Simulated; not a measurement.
# CsAlV2O8, a composed functional: a self-consistent calculation at fixed positions

Program: an electronic-structure code (development build), plane waves with its own PAW datasets. The cell is a known structure type with other elements put in, then strained and with its atoms displaced. It was generated, and needn't be a real material.

## Input

Lengths are in Å, energies in eV and positions fractional. Keys for the starting density, mixing and convergence are left out.

```yaml
crystal:
  lattice:
    - [5.747374, 0.06181, 0.021291]
    - [-2.820158, 4.863658, -0.025122]
    - [0.030827, -0.024202, 8.15852]
  atoms:
    - { symbol: Cs, position: [0.998109, 0.99709, 0.993139] }
    - { symbol: Al, position: [0.003579, 0.004054, 0.502354] }
    - { symbol: V, position: [0.329358, 0.663903, 0.708622] }
    - { symbol: V, position: [0.659595, 0.337817, 0.291676] }
    - { symbol: O, position: [0.338264, 0.671405, 0.916443] }
    - { symbol: O, position: [0.670171, 0.332217, 0.082635] }
    - { symbol: O, position: [0.154128, 0.313099, 0.636222] }
    - { symbol: O, position: [0.680952, 0.842341, 0.63743] }
    - { symbol: O, position: [0.161994, 0.837301, 0.638991] }
    - { symbol: O, position: [0.313998, 0.15242, 0.361378] }
    - { symbol: O, position: [0.841096, 0.684857, 0.360241] }
    - { symbol: O, position: [0.844122, 0.162092, 0.361725] }
kpoints:
  mp_grid: { grid: [4, 4, 3], shift: [0.5, 0.5, 0.5] }
magnetization:
  spin_polarized: false
scf:
  occupations: { method: fermi_dirac, width: 0.0724 }
  lower_state_search: "off"
hamiltonian:
  pseudopotentials: { kind: paw }
  xc: { exchange: rpbe, correlation: none }
basis:
  ecutwfc: 420
```

## Result

- Free energy: -16406.8221 eV per cell, -1367.2352 eV per atom (its zero depends on the PAW datasets)
- Energy extrapolated to zero smearing: -16406.7326 eV per cell
- Valence electrons: 86
- k-points at the start of the run: 24
- Spin: not polarised

Electrons near each atom are the smooth valence density's integral over a sphere (radii in Å: Cs 1.40, Al 1.40, V 1.40, O 0.95). The spheres may overlap, only waves up to 11 Å⁻¹ are summed, and the values aren't ionic charges.

| Atom | Electrons |
|---|---|
| Cs 1 | 6.68 |
| Al 2 | 3.33 |
| V 3 | 13.88 |
| V 4 | 13.75 |
| O 5 | 5.58 |
| O 6 | 5.56 |
| O 7 | 5.65 |
| O 8 | 5.59 |
| O 9 | 5.64 |
| O 10 | 5.62 |
| O 11 | 5.63 |
| O 12 | 5.58 |

Long-wave Fourier components of the smooth valence density, as its integral over the cell times exp(-iG·r), in electrons:

| h k l | d, Å | Re | Im |
|---|---|---|---|
| 0 0 1 | 8.158 | -13.3 | 0.30 |
| 1 0 0 | 5.003 | -1.43 | -0.31 |
| 1 -1 0 | 4.909 | -1.34 | -0.19 |
| 0 1 0 | 4.894 | -1.49 | 0.27 |
| 1 0 1 | 4.272 | 24.3 | 0.89 |
| 1 0 -1 | 4.258 | -29.7 | -0.10 |
| 1 -1 1 | 4.224 | -30.1 | -0.73 |
| 0 1 -1 | 4.208 | 24.3 | -0.12 |
| 1 -1 -1 | 4.189 | 24.6 | 0.57 |
| 0 1 1 | 4.185 | -29.3 | 0.49 |
| 0 0 2 | 4.079 | -10.9 | 0.38 |
| 1 0 2 | 3.167 | 0.52 | 0.28 |
| 1 0 -2 | 3.156 | 14.9 | 0.41 |
| 1 -1 2 | 3.152 | 14.9 | 1.35 |

This state isn't known to be the ground state.
